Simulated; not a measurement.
# S2Li2F2, BLYP: a self-consistent calculation at fixed positions

Program: an electronic-structure code (development build), plane waves with its own PAW datasets. The cell is a known structure type with other elements put in, then strained and with its atoms displaced. It was generated, and needn't be a real material.

## Input

Lengths are in Å, energies in eV and positions fractional. Keys for the starting density, mixing and convergence are left out.

```yaml
crystal:
  lattice:
    - [3.796942, -0.012114, -0.056648]
    - [-1.908962, 3.148844, 0.012794]
    - [-2.018977, 1.016611, 7.431124]
  atoms:
    - { symbol: S, position: [0.412461, 0.585955, 0.171852] }
    - { symbol: S, position: [0.569661, 0.306281, 0.829253] }
    - { symbol: Li, position: [0.525544, 0.541305, 0.516084] }
    - { symbol: F, position: [0.145186, 0.838256, 0.498886] }
    - { symbol: F, position: [0.844845, 0.18086, 0.498704] }
    - { symbol: Li, position: [0.996399, 0.018401, 0.990352] }
kpoints:
  mp_grid: { grid: [6, 6, 3], shift: [0.0, 0.5, 0.5] }
magnetization:
  spin_polarized: false
scf:
  occupations: { method: fermi_dirac }
  lower_state_search: "off"
hamiltonian:
  pseudopotentials: { kind: paw }
  xc: blyp
basis:
  ecutwfc: 420
```

## Result

- Free energy: -3842.7941 eV per cell, -640.4657 eV per atom (its zero depends on the PAW datasets)
- Energy extrapolated to zero smearing: -3842.6628 eV per cell
- Valence electrons: 32
- k-points at the start of the run: 54
- Spin: not polarised

Electrons near each atom are the smooth valence density's integral over a sphere (radii in Å: S 1.32, Li 1.40, F 0.96). The spheres may overlap, only waves up to 11 Å⁻¹ are summed, and the values aren't ionic charges.

| Atom | Electrons |
|---|---|
| S 1 | 4.89 |
| S 2 | 4.96 |
| Li 3 | 3.16 |
| F 4 | 6.55 |
| F 5 | 6.55 |
| Li 6 | 3.05 |

Long-wave Fourier components of the smooth valence density, as its integral over the cell times exp(-iG·r), in electrons:

| h k l | d, Å | Re | Im |
|---|---|---|---|
| 0 0 1 | 7.405 | -8.59 | 0.32 |
| 0 0 2 | 3.703 | 12.3 | 0.06 |
| 1 -1 -1 | 3.234 | 0.77 | 1.39 |
| 1 0 0 | 3.191 | 1.76 | 0.30 |
| 1 0 -1 | 3.136 | -2.82 | -0.33 |
| 0 1 0 | 3.116 | 2.13 | -1.26 |
| 1 -1 0 | 3.109 | -0.11 | -0.22 |
| 0 1 1 | 3.016 | 0.17 | 0.02 |
| 1 -1 -2 | 2.837 | -5.10 | 1.41 |
| 1 0 1 | 2.761 | -6.22 | -0.77 |
| 0 1 -1 | 2.747 | -5.45 | -1.71 |
| 1 0 -2 | 2.658 | 9.38 | 0.07 |
| 1 -1 1 | 2.602 | 7.77 | -0.22 |
| 0 1 2 | 2.554 | 8.27 | 1.74 |

This state isn't known to be the ground state.
